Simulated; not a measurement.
# CrRb2F6, r2SCAN: a self-consistent calculation at fixed positions

Program: an electronic-structure code (development build), plane waves with its own PAW datasets. The cell is strained, with displaced atoms. It was generated, and needn't be a real material.

## Input

Lengths are in Å, energies in eV and positions fractional. Keys for the starting density, mixing and convergence are left out.

```yaml
crystal:
  lattice:
    - [0.026759, 4.340298, 4.298047]
    - [4.264469, 0.045888, 4.278917]
    - [4.235584, 4.292284, 0.074773]
  atoms:
    - { symbol: Cr, position: [0.993822, 0.025777, 0.991901] }
    - { symbol: Rb, position: [0.231275, 0.207456, 0.269975] }
    - { symbol: Rb, position: [0.74008, 0.768401, 0.76628] }
    - { symbol: F, position: [0.781435, 0.230732, 0.192186] }
    - { symbol: F, position: [0.247409, 0.810219, 0.16701] }
    - { symbol: F, position: [0.200435, 0.795111, 0.775568] }
    - { symbol: F, position: [0.78594, 0.220682, 0.774516] }
    - { symbol: F, position: [0.197132, 0.197736, 0.797907] }
    - { symbol: F, position: [0.787062, 0.807383, 0.167471] }
kpoints:
  mp_grid: { grid: [4, 4, 4], shift: [0.0, 0.0, 0.5] }
magnetization:
  spin_polarized: false
scf:
  occupations: { method: fermi_dirac }
  lower_state_search: "off"
hamiltonian:
  pseudopotentials: { kind: paw }
  xc: r2scan
basis:
  ecutwfc: 500
```

## Result

- Free energy: -14804.3806 eV per cell, -1644.9312 eV per atom (its zero depends on the PAW datasets)
- Energy extrapolated to zero smearing: -14804.2054 eV per cell
- Valence electrons: 74
- k-points at the start of the run: 32
- Spin: not polarised

Electrons near each atom are the smooth valence density's integral over a sphere (radii in Å: Cr 1.40, Rb 1.40, F 0.96). The spheres may overlap, only waves up to 11 Å⁻¹ are summed, and the values aren't ionic charges.

| Atom | Electrons |
|---|---|
| Cr 1 | 16.35 |
| Rb 2 | 7.47 |
| Rb 3 | 7.47 |
| F 4 | 6.79 |
| F 5 | 6.75 |
| F 6 | 6.74 |
| F 7 | 6.75 |
| F 8 | 6.88 |
| F 9 | 6.75 |

Long-wave Fourier components of the smooth valence density, as the integral over the cell of the density times exp(-iG·r), in electrons:

| h k l | d, Å | Re | Im |
|---|---|---|---|
| 1 1 1 | 4.976 | 16.5 | -0.23 |
| 1 0 0 | 4.934 | 20.2 | 0.68 |
| 0 1 0 | 4.905 | 24.2 | -2.12 |
| 0 0 1 | 4.861 | 23.9 | 2.28 |
| 1 0 1 | 4.293 | 12.5 | 4.32 |
| 1 1 0 | 4.250 | 14.2 | -6.35 |
| 0 1 1 | 4.236 | 13.0 | 1.27 |
| 2 1 1 | 3.054 | 8.35 | 1.82 |
| 1 2 1 | 3.020 | 8.18 | -3.53 |
| 1 -1 0 | 3.016 | 8.26 | 1.38 |
| 1 1 2 | 3.014 | 8.66 | -1.33 |
| 0 1 -1 | 2.987 | 11.2 | 1.11 |
| 1 0 -1 | 2.981 | 9.58 | -0.57 |
| 2 1 2 | 2.601 | 6.72 | 0.65 |

This state isn't known to be the ground state. Spin polarisation was switched off, and a magnetic state may lie much lower.
